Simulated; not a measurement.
# LaAu, PBE: a self-consistent calculation at fixed positions

Program: an electronic-structure code (development build), plane waves with its own PAW datasets. The cell is a known structure type with other elements put in, at an estimated volume. It was generated, and needn't be a real material.

## Input

Lengths are in Å, energies in eV and positions fractional. Keys for the starting density, mixing and convergence are left out.

```yaml
crystal:
  lattice:
    - [3.730063, 0.0, 0.0]
    - [0.0, 3.730063, 0.0]
    - [0.0, 0.0, 3.730063]
  atoms:
    - { symbol: La, position: [0.5, 0.5, 0.5] }
    - { symbol: Au, position: [0.0, 0.0, 0.0] }
kpoints:
  mp_grid: { grid: [5, 5, 5], shift: [0.0, 0.0, 0.0] }
magnetization:
  spin_polarized: false
scf:
  occupations: { method: methfessel_paxton, width: 0.0828 }
  lower_state_search: "off"
hamiltonian:
  pseudopotentials: { kind: paw }
  xc: pbe
basis:
  ecutwfc: 420
```

## Result

- Free energy: -19400.9680 eV per cell, -9700.4840 eV per atom (its zero depends on the PAW datasets)
- Energy extrapolated to zero smearing: -19400.9681 eV per cell
- Valence electrons: 30
- k-points at the start of the run: 10
- Spin: not polarised

Electrons near each atom are the smooth valence density's integral over a sphere (radii in Å: La 1.40, Au 1.40). The spheres may overlap, only waves up to 11 Å⁻¹ are summed, and the values aren't ionic charges.

| Atom | Electrons |
|---|---|
| La 1 | 8.22 |
| Au 2 | 17.88 |

Long-wave Fourier components of the smooth valence density, as the integral over the cell of the density times exp(-iG·r), in electrons:

| h k l | d, Å | Re | Im |
|---|---|---|---|
| 0 0 1 | 3.730 | 8.36 | 0.00 |
| 0 1 0 | 3.730 | 8.36 | 0.00 |
| 1 0 0 | 3.730 | 8.36 | 0.00 |
| 0 1 1 | 2.638 | 13.4 | 0.00 |
| 0 1 -1 | 2.638 | 13.4 | 0.00 |
| 1 0 1 | 2.638 | 13.4 | 0.00 |
| 1 0 -1 | 2.638 | 13.4 | 0.00 |
| 1 1 0 | 2.638 | 13.4 | 0.00 |
| 1 -1 0 | 2.638 | 13.4 | 0.00 |
| 1 1 1 | 2.154 | 5.90 | 0.00 |
| 1 1 -1 | 2.154 | 5.90 | 0.00 |
| 1 -1 1 | 2.154 | 5.90 | 0.00 |
| 1 -1 -1 | 2.154 | 5.90 | 0.00 |
| 0 0 2 | 1.865 | 7.19 | 0.00 |

This state isn't known to be the ground state.
